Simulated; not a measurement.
# SnLuPd2, r2SCAN: a self-consistent calculation at fixed positions

Program: an electronic-structure code (development build), plane waves with its own PAW datasets. The cell is a slab in vacuum. It was generated, and needn't be a real material.

## Input

Lengths are in Å, energies in eV and positions fractional. Keys for the starting density, mixing and convergence are left out.

```yaml
crystal:
  lattice:
    - [4.762033, 0.0, 0.0]
    - [2.455056, 4.094209, 0.0]
    - [0.0, 0.0, 19.85768343]
  atoms:
    - { symbol: Sn, position: [0.731091, 0.665539, 0.51932421] }
    - { symbol: Lu, position: [0.051629, 0.038328, 0.4280459] }
    - { symbol: Pd, position: [0.380855, 0.342787, 0.47388797] }
    - { symbol: Pd, position: [0.085964, 0.060241, 0.5719541] }
kpoints:
  mp_grid: { grid: [5, 5, 1], shift: [0.0, 0.5, 0.0] }
magnetization:
  spin_polarized: false
scf:
  occupations: { method: fermi_dirac, width: 0.1012 }
  lower_state_search: "off"
hamiltonian:
  pseudopotentials: { kind: paw }
  xc: r2scan
efield:
  axis: 3
  dipole_correction: true
  amplitude: 0.032
basis:
  ecutwfc: 500
```

## Result

- Free energy: -34753.5315 eV per cell, -8688.3829 eV per atom (its zero depends on the PAW datasets)
- Energy extrapolated to zero smearing: -34753.4877 eV per cell
- Valence electrons: 75
- k-points at the start of the run: 13
- Spin: not polarised

Electrons near each atom are the smooth valence density's integral over a sphere (radii in Å: Sn 1.40, Lu 1.40, Pd 1.40). The spheres may overlap, only waves up to 11 Å⁻¹ are summed, and the values aren't ionic charges.

| Atom | Electrons |
|---|---|
| Sn 1 | 12.21 |
| Lu 2 | 22.75 |
| Pd 3 | 17.28 |
| Pd 4 | 17.12 |

Long-wave Fourier components of the smooth valence density, as its integral over the cell times exp(-iG·r), in electrons:

| h k l | d, Å | Re | Im |
|---|---|---|---|
| 0 0 1 | 19.858 | -69.5 | -4.22 |
| 0 0 2 | 9.929 | 54.7 | 7.59 |
| 0 0 3 | 6.619 | -34.4 | -9.60 |
| 0 0 4 | 4.964 | 13.5 | 10.0 |
| 1 1 0 | 4.149 | 14.8 | -13.9 |
| 0 1 0 | 4.094 | 19.3 | -13.1 |
| 1 0 0 | 4.084 | 19.1 | -13.2 |
| 1 1 1 | 4.061 | -8.98 | 7.76 |
| 1 1 -1 | 4.061 | -15.7 | 15.9 |
| 0 1 1 | 4.010 | -18.9 | 9.99 |
| 0 1 -1 | 4.010 | -13.4 | 13.8 |
| 1 0 1 | 4.000 | -18.5 | 10.4 |
| 1 0 -1 | 4.000 | -13.8 | 12.9 |
| 0 0 5 | 3.971 | 3.69 | -9.05 |

This state isn't known to be the ground state.
